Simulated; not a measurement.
# Ba4Yb2Re2O12F, PBE: a self-consistent calculation at fixed positions

Program: an electronic-structure code (development build), plane waves with its own PAW datasets. The cell is a crystal's, with a point defect. It was generated, and needn't be a real material.

## Input

Lengths are in Å, energies in eV and positions fractional. Keys for the starting density, mixing and convergence are left out.

```yaml
crystal:
  lattice:
    - [-4.067494, 8.261316, 4.020465]
    - [4.331531, 0.104955, 4.074593]
    - [4.385632, 4.264299, 0.050855]
  atoms:
    - { symbol: Ba, position: [0.12558, 0.371819, 0.249883] }
    - { symbol: Ba, position: [0.623294, 0.880271, 0.251634] }
    - { symbol: Ba, position: [0.374688, 0.129978, 0.750285] }
    - { symbol: Ba, position: [0.874997, 0.625188, 0.750336] }
    - { symbol: Yb, position: [0.250569, 0.746418, 0.493768], spin: -1.0 }
    - { symbol: Yb, position: [0.75563, 0.24285, 0.492604], spin: 1.0 }
    - { symbol: Re, position: [0.001048, 0.995866, 0.003181], spin: -2.0 }
    - { symbol: Re, position: [0.499265, 0.497818, 0.007003], spin: 2.0 }
    - { symbol: O, position: [0.376648, 0.614108, 0.256894] }
    - { symbol: O, position: [0.878829, 0.131353, 0.247639] }
    - { symbol: O, position: [0.125658, 0.879992, 0.244165] }
    - { symbol: O, position: [0.632195, 0.381355, 0.236926] }
    - { symbol: O, position: [0.121925, 0.870633, 0.753106] }
    - { symbol: O, position: [0.624961, 0.369051, 0.75575] }
    - { symbol: O, position: [0.368681, 0.598312, 0.769955] }
    - { symbol: O, position: [0.87258, 0.122305, 0.762733] }
    - { symbol: O, position: [0.132142, 0.365051, 0.756084] }
    - { symbol: O, position: [0.627687, 0.869556, 0.739221] }
    - { symbol: O, position: [0.377057, 0.132418, 0.236321] }
    - { symbol: O, position: [0.884166, 0.621569, 0.251523] }
    - { symbol: F, position: [0.028426, 0.750023, 0.92102] }
kpoints:
  mp_grid: { grid: [2, 4, 4], shift: [0.0, 0.5, 0.0] }
magnetization:
  spin_polarized: true
scf:
  occupations: { method: fermi_dirac, width: 0.0132 }
hamiltonian:
  pseudopotentials: { kind: paw }
  xc: pbe
basis:
  ecutwfc: 420
```

## Result

- Free energy: -80744.3337 eV per cell, -3844.9683 eV per atom (its zero depends on the PAW datasets)
- Energy extrapolated to zero smearing: -80744.3296 eV per cell
- Valence electrons: 197
- k-points at the start of the run: 16
- Spin: collinear
- Total spin moment of the cell: about 0.4 μB

Electrons near each atom are the smooth valence density's integral over a sphere (radii in Å: Ba 1.40, Yb 1.40, Re 1.40, O 0.95, F 0.96). The spheres may overlap, only waves up to 11 Å⁻¹ are summed, and the values aren't ionic charges. The spin moments are the program's own, from other spheres that don't overlap.

| Atom | Electrons | Spin moment, μB |
|---|---|---|
| Ba 1 | 7.42 | 0.00 |
| Ba 2 | 7.38 | 0.00 |
| Ba 3 | 7.39 | 0.01 |
| Ba 4 | 7.42 | 0.00 |
| Yb 5 | 22.84 | -0.33 |
| Yb 6 | 22.83 | -0.52 |
| Re 7 | 14.43 | -0.16 |
| Re 8 | 13.77 | 0.76 |
| O 9 | 5.68 | 0.04 |
| O 10 | 5.67 | -0.01 |
| O 11 | 5.71 | -0.05 |
| O 12 | 5.69 | 0.03 |
| O 13 | 7.15 | 0.00 |
| O 14 | 5.63 | 0.03 |
| O 15 | 5.68 | 0.03 |
| O 16 | 5.68 | -0.06 |
| O 17 | 5.74 | 0.00 |
| O 18 | 5.73 | 0.02 |
| O 19 | 5.74 | 0.02 |
| O 20 | 5.80 | -0.01 |
| F 21 | 8.08 | 0.00 |

Long-wave Fourier components of the smooth valence density, as its integral over the cell times exp(-iG·r), in electrons:

| h k l | d, Å | Re | Im |
|---|---|---|---|
| 1 0 0 | 9.434 | 7.63 | -1.56 |
| 0 1 1 | 5.223 | -3.59 | 4.36 |
| 1 0 1 | 5.067 | 5.13 | 1.07 |
| 1 1 1 | 4.914 | -19.6 | 3.02 |
| 0 1 0 | 4.905 | -0.64 | 4.33 |
| 0 0 1 | 4.834 | -10.1 | 0.21 |
| 1 -1 0 | 4.758 | -17.0 | -4.20 |
| 2 0 0 | 4.717 | -12.3 | -0.37 |
| 1 -1 -1 | 4.289 | 55.2 | -10.1 |
| 2 0 1 | 4.168 | 64.0 | -0.82 |
| 1 1 0 | 4.035 | 59.1 | 8.12 |
| 2 1 1 | 3.817 | -1.39 | 7.01 |
| 1 0 -1 | 3.804 | 3.82 | -3.85 |
| 2 -1 0 | 3.800 | -3.78 | -7.76 |

This state isn't known to be the ground state.
